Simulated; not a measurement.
# O3BaCr, a composed functional: a self-consistent calculation at fixed positions

Program: an electronic-structure code (development build), plane waves with its own PAW datasets. The cell is a known structure type with other elements put in, at an estimated volume. It was generated, and needn't be a real material.

## Input

Lengths are in Å, energies in eV and positions fractional. Keys for the starting density, mixing and convergence are left out.

```yaml
crystal:
  lattice:
    - [4.101639, 0.0, 0.0]
    - [0.0, 4.101639, 0.0]
    - [0.0, 0.0, 4.101639]
  atoms:
    - { symbol: O, position: [0.0, 0.5, 0.5], spin: 0.0 }
    - { symbol: O, position: [0.5, 0.0, 0.5], spin: 0.0 }
    - { symbol: O, position: [0.5, 0.5, 0.0], spin: 0.0 }
    - { symbol: Ba, position: [0.0, 0.0, 0.0], spin: 0.0 }
    - { symbol: Cr, position: [0.5, 0.5, 0.5], spin: 3.0 }
kpoints:
  mp_grid: { grid: [3, 3, 3], shift: [0, 0, 0] }
magnetization:
  spin_polarized: true
scf:
  occupations: { method: fermi_dirac }
hamiltonian:
  pseudopotentials: { kind: paw }
  xc:
    exchange: pbe
    correlation: pbe
    exx: [{ coeff: 0.208, omega: 0.958 }, { coeff: 0.047 }]
basis:
  ecutwfc: 420
```

## Result

The hybrid ran on the mesh above. Its free energy and density were then corrected to a 5×5×5 mesh, by adding the change that a PBE run showed between the two meshes.

- Free energy: -11034.9047 eV per cell, -2206.9809 eV per atom (its zero depends on the PAW datasets)
- Valence electrons: 42
- Spin: collinear
- Total spin moment of the cell: about 2.0 μB

Electrons near each atom are the smooth valence density's integral over a sphere (radii in Å: O 0.95, Ba 1.40, Cr 1.40). The spheres may overlap, only waves up to 11 Å⁻¹ are summed, and the values aren't ionic charges. The spin moments are the program's own, from other spheres that don't overlap.

| Atom | Electrons | Spin moment, μB |
|---|---|---|
| O 1 | 5.62 | -0.07 |
| O 2 | 5.62 | -0.07 |
| O 3 | 5.62 | -0.07 |
| Ba 4 | 7.38 | 0.00 |
| Cr 5 | 13.48 | 1.93 |

Long-wave Fourier components of the smooth valence density, as the integral over the cell of the density times exp(-iG·r), in electrons:

| h k l | d, Å | Re | Im |
|---|---|---|---|
| 0 0 1 | 4.102 | -10.6 | 0.00 |
| 0 1 0 | 4.102 | -10.6 | 0.00 |
| 1 0 0 | 4.102 | -10.6 | 0.00 |
| 0 1 1 | 2.900 | 7.75 | 0.00 |
| 0 1 -1 | 2.900 | 7.70 | 0.00 |
| 1 0 1 | 2.900 | 7.70 | 0.00 |
| 1 0 -1 | 2.900 | 7.75 | 0.00 |
| 1 1 0 | 2.900 | 7.70 | 0.00 |
| 1 -1 0 | 2.900 | 7.75 | 0.00 |
| 1 1 1 | 2.368 | 5.34 | 0.00 |
| 1 1 -1 | 2.368 | 5.34 | 0.00 |
| 1 -1 1 | 2.368 | 5.34 | 0.00 |
| 1 -1 -1 | 2.368 | 5.37 | 0.00 |
| 0 0 2 | 2.051 | 17.1 | 0.00 |

This state isn't known to be the ground state. The atoms' spin moments are those before the correction to the finer mesh. A hybrid can settle in a wrong state on a partly filled d or f shell, so these values are doubtful.
